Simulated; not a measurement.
# InLi2AuAgSe, r2SCAN: a self-consistent calculation at fixed positions

Program: an electronic-structure code (development build), plane waves with its own PAW datasets. The cell is a stack of two films. It was generated, and needn't be a real material.

## Input

Lengths are in Å, energies in eV and positions fractional. Keys for the starting density, mixing and convergence are left out.

```yaml
crystal:
  lattice:
    - [4.265195, 0.000541, -0.002406]
    - [2.133066, 3.758837, 0.0117]
    - [-0.004407, 0.027291, 7.819637]
  atoms:
    - { symbol: In, position: [0.719085, 0.693625, 0.330808] }
    - { symbol: Li, position: [0.043919, 0.024765, 0.470548] }
    - { symbol: Au, position: [0.385605, 0.358946, 0.204569] }
    - { symbol: Li, position: [0.050812, 0.030867, 0.069328] }
    - { symbol: Ag, position: [0.556031, 0.927117, 0.803075] }
    - { symbol: Se, position: [0.883652, 0.262735, 0.708043] }
kpoints:
  mp_grid: { grid: [5, 5, 3], shift: [0.0, 0.5, 0.5] }
magnetization:
  spin_polarized: false
scf:
  occupations: { method: cold, width: 0.0828 }
  lower_state_search: "off"
hamiltonian:
  pseudopotentials: { kind: paw }
  xc: r2scan
basis:
  ecutwfc: 500
```

## Result

- Free energy: -32268.9772 eV per cell, -5378.1629 eV per atom (its zero depends on the PAW datasets)
- Energy extrapolated to zero smearing: -32268.9771 eV per cell
- Valence electrons: 73
- k-points at the start of the run: 38
- Spin: not polarised

Electrons near each atom are the smooth valence density's integral over a sphere (radii in Å: In 1.40, Li 1.40, Au 1.40, Ag 1.40, Se 1.40). The spheres may overlap, only waves up to 11 Å⁻¹ are summed, and the values aren't ionic charges.

| Atom | Electrons |
|---|---|
| In 1 | 11.58 |
| Li 2 | 3.19 |
| Au 3 | 17.96 |
| Li 4 | 2.66 |
| Ag 5 | 18.06 |
| Se 6 | 15.18 |

Long-wave Fourier components of the smooth valence density, as its integral over the cell times exp(-iG·r), in electrons:

| h k l | d, Å | Re | Im |
|---|---|---|---|
| 0 0 1 | 7.819 | 0.91 | 2.53 |
| 0 0 2 | 3.910 | -36.0 | 2.05 |
| 0 1 0 | 3.759 | 4.20 | -9.12 |
| 1 1 0 | 3.710 | -11.2 | -4.04 |
| 1 0 0 | 3.709 | -12.5 | 11.6 |
| 0 1 1 | 3.397 | 5.73 | 18.3 |
| 0 1 -1 | 3.378 | 0.55 | -21.4 |
| 1 0 -1 | 3.357 | 4.75 | -12.7 |
| 1 1 1 | 3.355 | 15.1 | 7.17 |
| 1 1 -1 | 3.349 | -21.5 | 8.03 |
| 1 0 1 | 3.346 | -21.9 | -1.00 |
| 0 1 2 | 2.719 | -16.4 | 15.5 |
| 0 1 -2 | 2.700 | 20.4 | -0.11 |
| 1 0 -2 | 2.697 | 20.8 | 0.71 |

This state isn't known to be the ground state.
